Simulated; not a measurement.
# B2Ta2, r2SCAN with spin-orbit coupling: a self-consistent calculation at fixed positions

Program: an electronic-structure code (development build), plane waves with its own PAW datasets. The cell is a known structure type with other elements put in, at an estimated volume. It was generated, and needn't be a real material.

## Input

Lengths are in Å, energies in eV and positions fractional. Keys for the starting density, mixing and convergence are left out.

```yaml
crystal:
  lattice:
    - [3.306122, 0.0, 0.0]
    - [1.653061, -4.356615, 0.0]
    - [0.0, 0.0, -3.178143]
  atoms:
    - { symbol: B, position: [0.44, 0.12, 0.75] }
    - { symbol: B, position: [0.56, 0.88, 0.25] }
    - { symbol: Ta, position: [0.146, 0.708, 0.75] }
    - { symbol: Ta, position: [0.854, 0.292, 0.25] }
kpoints:
  mp_grid: { grid: [6, 4, 6], shift: [0.5, 0.5, 0.0] }
magnetization:
  noncollinear: true
  spin_orbit: true
scf:
  occupations: { method: fermi_dirac }
hamiltonian:
  pseudopotentials: { kind: paw_fr }
  xc: r2scan
basis:
  ecutwfc: 500
```

## Result

- Free energy: -20157.5097 eV per cell, -5039.3774 eV per atom (its zero depends on the PAW datasets)
- Energy extrapolated to zero smearing: -20157.4947 eV per cell
- Valence electrons: 32
- k-points at the start of the run: 48
- Spin: spinor wavefunctions, with every site's spin moment under 0.01 μB

Electrons near each atom are the smooth valence density's integral over a sphere (radii in Å: B 1.15, Ta 1.40). The spheres may overlap, only waves up to 11 Å⁻¹ are summed, and the values aren't ionic charges.

| Atom | Electrons |
|---|---|
| B 1 | 3.17 |
| B 2 | 3.17 |
| Ta 3 | 11.48 |
| Ta 4 | 11.48 |

Long-wave Fourier components of the smooth valence density, as its integral over the cell times exp(-iG·r), in electrons:

| h k l | d, Å | Re | Im |
|---|---|---|---|
| 0 1 0 | 4.357 | -1.80 | 0.00 |
| 1 0 0 | 3.091 | 5.61 | 0.00 |
| 1 1 0 | 3.091 | 5.61 | 0.00 |
| 0 1 1 | 2.568 | -8.83 | 0.00 |
| 0 1 -1 | 2.568 | 8.83 | 0.00 |
| 1 0 1 | 2.216 | 7.16 | 0.00 |
| 1 0 -1 | 2.216 | -7.16 | 0.00 |
| 1 1 1 | 2.216 | -7.15 | 0.00 |
| 1 1 -1 | 2.216 | 7.15 | 0.00 |
| 1 2 0 | 2.182 | -8.05 | 0.00 |
| 1 -1 0 | 2.182 | -8.06 | 0.00 |
| 0 2 0 | 2.178 | -6.92 | 0.00 |
| 1 2 1 | 1.799 | -2.61 | 0.00 |
| 1 2 -1 | 1.799 | 2.61 | 0.00 |

This state isn't known to be the ground state.
